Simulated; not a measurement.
# Ca4C6Li2H2, PBE: a self-consistent calculation at fixed positions

Program: an electronic-structure code (development build), plane waves with its own PAW datasets. The cell is disordered. It was generated, and needn't be a real material.

## Input

Lengths are in Å, energies in eV and positions fractional. Keys for the starting density, mixing and convergence are left out.

```yaml
crystal:
  lattice:
    - [4.559685, -0.599721, -0.675113]
    - [0.559692, 5.87635, 0.570488]
    - [0.475837, -0.36718, 6.854957]
  atoms:
    - { symbol: Ca, position: [0.716181, 0.682901, 0.67711] }
    - { symbol: Ca, position: [0.283111, 0.138382, 0.51086] }
    - { symbol: Ca, position: [0.21515, 0.422654, 0.870332] }
    - { symbol: Ca, position: [0.721422, 0.91707, 0.274151] }
    - { symbol: C, position: [0.627435, 0.184953, 0.984551] }
    - { symbol: C, position: [0.210382, 0.730475, 0.59376] }
    - { symbol: C, position: [0.448637, 0.962504, 0.83166] }
    - { symbol: C, position: [0.968933, 0.054881, 0.78641] }
    - { symbol: C, position: [0.450208, 0.558049, 0.370566] }
    - { symbol: C, position: [0.917105, 0.310282, 0.289652] }
    - { symbol: Li, position: [0.201821, 0.011359, 0.07513] }
    - { symbol: Li, position: [0.73895, 0.53125, 0.067385] }
    - { symbol: H, position: [0.136696, 0.54493, 0.443441] }
    - { symbol: H, position: [0.600772, 0.187956, 0.756794] }
kpoints:
  mp_grid: { grid: [4, 3, 3], shift: [0.0, 0.0, 0.0] }
magnetization:
  spin_polarized: false
scf:
  occupations: { method: fermi_dirac }
  lower_state_search: "off"
hamiltonian:
  pseudopotentials: { kind: paw }
  xc: pbe
basis:
  ecutwfc: 420
```

## Result

- Free energy: -9194.1647 eV per cell, -656.7261 eV per atom (its zero depends on the PAW datasets)
- Energy extrapolated to zero smearing: -9194.0685 eV per cell
- Valence electrons: 72
- k-points at the start of the run: 19
- Spin: not polarised

Electrons near each atom are the smooth valence density's integral over a sphere (radii in Å: Ca 1.40, C 1.06, Li 1.40, H 0.66). The spheres may overlap, only waves up to 11 Å⁻¹ are summed, and the values aren't ionic charges.

| Atom | Electrons |
|---|---|
| Ca 1 | 8.80 |
| Ca 2 | 8.73 |
| Ca 3 | 8.63 |
| Ca 4 | 8.62 |
| C 5 | 3.47 |
| C 6 | 3.47 |
| C 7 | 3.44 |
| C 8 | 3.32 |
| C 9 | 3.29 |
| C 10 | 3.27 |
| Li 11 | 2.99 |
| Li 12 | 3.00 |
| H 13 | 0.58 |
| H 14 | 0.60 |

Long-wave Fourier components of the smooth valence density, as its integral over the cell times exp(-iG·r), in electrons:

| h k l | d, Å | Re | Im |
|---|---|---|---|
| 0 0 1 | 6.857 | -4.21 | 7.33 |
| 0 1 0 | 5.917 | 4.39 | -0.90 |
| 1 0 0 | 4.632 | -3.93 | -0.64 |
| 0 1 1 | 4.586 | -4.02 | -9.90 |
| 0 1 -1 | 4.381 | -0.05 | -1.82 |
| 1 0 -1 | 3.965 | -6.77 | 3.11 |
| 1 -1 0 | 3.732 | 8.83 | 5.58 |
| 1 0 1 | 3.723 | 8.47 | 3.21 |
| 1 1 0 | 3.569 | -11.6 | -1.23 |
| 0 0 2 | 3.429 | -4.27 | 4.89 |
| 1 -1 -1 | 3.399 | -9.73 | 0.29 |
| 1 1 -1 | 3.197 | 1.68 | 8.17 |
| 1 -1 1 | 3.168 | -2.24 | 5.43 |
| 1 1 1 | 3.135 | 3.16 | 0.63 |

This state isn't known to be the ground state.
